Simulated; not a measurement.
# Rb4Br12Mn4, a composed functional: a self-consistent calculation at fixed positions

Program: an electronic-structure code (development build), plane waves with its own PAW datasets. The cell is a crystal's, with a point defect. It was generated, and needn't be a real material.

## Input

Lengths are in Å, energies in eV and positions fractional. Keys for the starting density, mixing and convergence are left out.

```yaml
crystal:
  lattice:
    - [3.653085, 6.547251, -0.164547]
    - [-3.484811, 6.450098, -0.181322]
    - [0.029419, -0.350189, 13.311372]
  atoms:
    - { symbol: Rb, position: [0.307075, 0.27479, 0.342449] }
    - { symbol: Rb, position: [0.340822, 0.302322, 0.869989] }
    - { symbol: Rb, position: [0.677944, 0.617842, 0.116311] }
    - { symbol: Rb, position: [0.668988, 0.678507, 0.623725] }
    - { symbol: Br, position: [0.173695, 0.137869, 0.113962] }
    - { symbol: Br, position: [0.181167, 0.12399, 0.634864] }
    - { symbol: Br, position: [0.860429, 0.310952, 0.379177] }
    - { symbol: Br, position: [0.845931, 0.313388, 0.870746] }
    - { symbol: Br, position: [0.694435, 0.185452, 0.143605] }
    - { symbol: Br, position: [0.689191, 0.17612, 0.639288] }
    - { symbol: Br, position: [0.852043, 0.840321, 0.368601] }
    - { symbol: Br, position: [0.821079, 0.825139, 0.903119] }
    - { symbol: Mn, position: [0.157623, 0.710889, 0.115959] }
    - { symbol: Br, position: [0.145389, 0.707525, 0.631819] }
    - { symbol: Br, position: [0.350935, 0.833475, 0.389993] }
    - { symbol: Br, position: [0.301755, 0.875183, 0.859107] }
    - { symbol: Mn, position: [0.980192, 0.99245, 0.002959] }
    - { symbol: Mn, position: [0.022119, 0.01428, 0.474457] }
    - { symbol: Mn, position: [0.995774, 0.982084, 0.244224] }
    - { symbol: Br, position: [0.001345, 0.98567, 0.753824] }
kpoints:
  mp_grid: { grid: [3, 3, 2], shift: [0.0, 0.0, 0.5] }
magnetization:
  spin_polarized: false
scf:
  occupations: { method: cold, width: 0.126 }
  lower_state_search: "off"
hamiltonian:
  pseudopotentials: { kind: paw }
  xc: { exchange: { rpbe: 0.22, rpw86: 0.78 }, correlation: lyp }
total_charge: -2
basis:
  ecutwfc: 420
```

## Result

- Free energy: -62594.3343 eV per cell, -3129.7167 eV per atom (its zero depends on the PAW datasets)
- Energy extrapolated to zero smearing: -62594.3247 eV per cell
- Valence electrons: 182
- k-points at the start of the run: 9
- Spin: not polarised

Electrons near each atom are the smooth valence density's integral over a sphere (radii in Å: Rb 1.40, Br 1.40, Mn 1.40). The spheres may overlap, only waves up to 11 Å⁻¹ are summed, and the values aren't ionic charges.

| Atom | Electrons |
|---|---|
| Rb 1 | 7.46 |
| Rb 2 | 7.44 |
| Rb 3 | 7.46 |
| Rb 4 | 7.43 |
| Br 5 | 6.13 |
| Br 6 | 6.20 |
| Br 7 | 6.27 |
| Br 8 | 6.18 |
| Br 9 | 6.22 |
| Br 10 | 6.14 |
| Br 11 | 6.14 |
| Br 12 | 6.17 |
| Mn 13 | 14.30 |
| Br 14 | 6.20 |
| Br 15 | 6.18 |
| Br 16 | 6.21 |
| Mn 17 | 14.41 |
| Mn 18 | 14.50 |
| Mn 19 | 14.46 |
| Br 20 | 6.51 |

Long-wave Fourier components of the smooth valence density, as its integral over the cell times exp(-iG·r), in electrons:

| h k l | d, Å | Re | Im |
|---|---|---|---|
| 0 0 1 | 13.297 | 8.99 | -15.5 |
| 0 0 2 | 6.649 | 5.18 | -5.64 |
| 1 1 0 | 6.490 | 50.8 | -0.40 |
| 1 0 0 | 6.325 | 52.8 | -6.63 |
| 0 1 0 | 6.184 | 50.4 | 7.28 |
| 1 1 -1 | 5.958 | 0.62 | 24.7 |
| 1 0 -1 | 5.759 | 7.78 | 13.4 |
| 1 1 1 | 5.714 | 10.5 | -2.34 |
| 0 1 -1 | 5.673 | -7.25 | 13.3 |
| 1 0 1 | 5.666 | 0.79 | -15.4 |
| 0 1 1 | 5.544 | 1.44 | -1.61 |
| 1 1 -2 | 4.772 | 4.83 | 6.19 |
| 1 0 -2 | 4.631 | 9.19 | 2.73 |
| 0 1 -2 | 4.598 | -9.23 | -2.53 |

This state isn't known to be the ground state.
